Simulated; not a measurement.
# Pr3Pd3Pt3, a composed functional: a self-consistent calculation at fixed positions

Program: an electronic-structure code (development build), plane waves with its own PAW datasets. The cell is a known structure type with other elements put in, at an estimated volume. It was generated, and needn't be a real material.

## Input

Lengths are in Å, energies in eV and positions fractional. Keys for the starting density, mixing and convergence are left out.

```yaml
crystal:
  lattice:
    - [7.44484817, 0.0, 0.0]
    - [-3.72242359, 6.44743214, 0.0]
    - [0.0, 0.0, 4.08351403]
  atoms:
    - { symbol: Pr, position: [0.5862, 0.0, 0.0] }
    - { symbol: Pr, position: [0.4138, 0.4138, 0.0] }
    - { symbol: Pr, position: [0.0, 0.5862, 0.0] }
    - { symbol: Pd, position: [0.2391, 0.0, 0.5] }
    - { symbol: Pd, position: [0.7609, 0.7609, 0.5] }
    - { symbol: Pd, position: [0.0, 0.2391, 0.5] }
    - { symbol: Pt, position: [0.0, 0.0, 0.0] }
    - { symbol: Pt, position: [0.6667, 0.3333, 0.5] }
    - { symbol: Pt, position: [0.3333, 0.6667, 0.5] }
kpoints:
  mp_grid: { grid: [3, 3, 5], shift: [0.0, 0.0, 0.0] }
magnetization:
  spin_polarized: false
scf:
  occupations: { method: fermi_dirac, width: 0.0315 }
  lower_state_search: "off"
hamiltonian:
  pseudopotentials: { kind: paw }
  xc:
    exchange: { pbe: { weight: 1.0, kappa: 1.201, mu: 0.2239 } }
    correlation: pbe
basis:
  ecutwfc: 420
```

## Result

- Free energy: -79405.8324 eV per cell, -8822.8703 eV per atom (its zero depends on the PAW datasets)
- Energy extrapolated to zero smearing: -79405.7367 eV per cell
- Valence electrons: 147
- k-points at the start of the run: 12
- Spin: not polarised

Electrons near each atom are the smooth valence density's integral over a sphere (radii in Å: Pr 1.40, Pd 1.40, Pt 1.40). The spheres may overlap, only waves up to 11 Å⁻¹ are summed, and the values aren't ionic charges.

| Atom | Electrons |
|---|---|
| Pr 1 | 10.38 |
| Pr 2 | 10.38 |
| Pr 3 | 10.38 |
| Pd 4 | 17.22 |
| Pd 5 | 17.22 |
| Pd 6 | 17.22 |
| Pt 7 | 17.00 |
| Pt 8 | 16.98 |
| Pt 9 | 16.98 |

Long-wave Fourier components of the smooth valence density, as its integral over the cell times exp(-iG·r), in electrons:

| h k l | d, Å | Re | Im |
|---|---|---|---|
| 0 1 0 | 6.447 | 11.0 | 0.00 |
| 1 0 0 | 6.447 | 11.0 | 0.00 |
| 1 -1 0 | 6.447 | 11.0 | 0.00 |
| 0 0 1 | 4.083 | -32.4 | 0.00 |
| 1 1 0 | 3.722 | 18.1 | -11.2 |
| 1 -2 0 | 3.722 | 18.1 | -11.2 |
| 2 -1 0 | 3.722 | 18.1 | 11.2 |
| 0 1 1 | 3.450 | 5.11 | 0.00 |
| 0 1 -1 | 3.450 | 5.11 | 0.00 |
| 1 0 1 | 3.450 | 5.11 | 0.00 |
| 1 0 -1 | 3.450 | 5.11 | 0.00 |
| 1 -1 1 | 3.450 | 5.12 | 0.00 |
| 1 -1 -1 | 3.450 | 5.12 | 0.00 |
| 0 2 0 | 3.224 | -0.17 | 0.00 |

This state isn't known to be the ground state.
